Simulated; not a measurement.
# Cl4Ge6, PBE: a self-consistent calculation at fixed positions

Program: an electronic-structure code (development build), plane waves with its own PAW datasets. The cell is a known structure type with other elements put in, then strained and with its atoms displaced. It was generated, and needn't be a real material.

## Input

Lengths are in Å, energies in eV and positions fractional. Keys for the starting density, mixing and convergence are left out.

```yaml
crystal:
  lattice:
    - [-4.288937, -0.030352, 4.009921]
    - [4.288171, -0.067769, 4.009101]
    - [-0.028771, 6.388701, 3.929854]
  atoms:
    - { symbol: Cl, position: [0.713166, 0.289026, 0.00271] }
    - { symbol: Cl, position: [0.274425, 0.708744, 0.002811] }
    - { symbol: Cl, position: [0.750792, 0.252077, 0.504317] }
    - { symbol: Cl, position: [0.249135, 0.748252, 0.501863] }
    - { symbol: Ge, position: [0.131815, 0.139346, 0.146185] }
    - { symbol: Ge, position: [0.271292, 0.274002, 0.857262] }
    - { symbol: Ge, position: [0.862732, 0.869006, 0.854037] }
    - { symbol: Ge, position: [0.726154, 0.717444, 0.146837] }
    - { symbol: Ge, position: [0.858496, 0.853423, 0.295732] }
    - { symbol: Ge, position: [0.13516, 0.150149, 0.708996] }
kpoints:
  mp_grid: { grid: [4, 4, 3], shift: [0.0, 0.0, 0.0] }
magnetization:
  spin_polarized: false
scf:
  occupations: { method: fermi_dirac }
  lower_state_search: "off"
hamiltonian:
  pseudopotentials: { kind: paw }
  xc: pbe
basis:
  ecutwfc: 420
```

## Result

- Free energy: -30069.2179 eV per cell, -3006.9218 eV per atom (its zero depends on the PAW datasets)
- Energy extrapolated to zero smearing: -30069.1121 eV per cell
- Valence electrons: 112
- k-points at the start of the run: 26
- Spin: not polarised

Electrons near each atom are the smooth valence density's integral over a sphere (radii in Å: Cl 1.28, Ge 1.40). The spheres may overlap, only waves up to 11 Å⁻¹ are summed, and the values aren't ionic charges.

| Atom | Electrons |
|---|---|
| Cl 1 | 6.14 |
| Cl 2 | 6.14 |
| Cl 3 | 6.10 |
| Cl 4 | 6.09 |
| Ge 5 | 14.04 |
| Ge 6 | 14.15 |
| Ge 7 | 14.02 |
| Ge 8 | 13.99 |
| Ge 9 | 13.89 |
| Ge 10 | 14.02 |

Long-wave Fourier components of the smooth valence density, as its integral over the cell times exp(-iG·r), in electrons:

| h k l | d, Å | Re | Im |
|---|---|---|---|
| 0 0 1 | 6.436 | 24.1 | -0.08 |
| 0 1 0 | 5.379 | 23.3 | -0.73 |
| 1 0 0 | 5.356 | 26.3 | 0.46 |
| 1 0 1 | 5.308 | 23.5 | -0.12 |
| 0 1 1 | 5.283 | 23.7 | -0.02 |
| 1 -1 0 | 4.288 | 48.8 | 0.96 |
| 1 1 1 | 4.009 | -15.3 | 0.10 |
| 1 -1 1 | 3.583 | 19.4 | -0.21 |
| 1 -1 -1 | 3.554 | 22.9 | 0.08 |
| 0 1 -1 | 3.501 | -19.1 | -1.40 |
| 1 0 -1 | 3.482 | -17.7 | -0.78 |
| 1 0 2 | 3.442 | -18.9 | -0.46 |
| 1 1 0 | 3.441 | -10.3 | -0.35 |
| 0 1 2 | 3.422 | -19.2 | 1.37 |

This state isn't known to be the ground state.
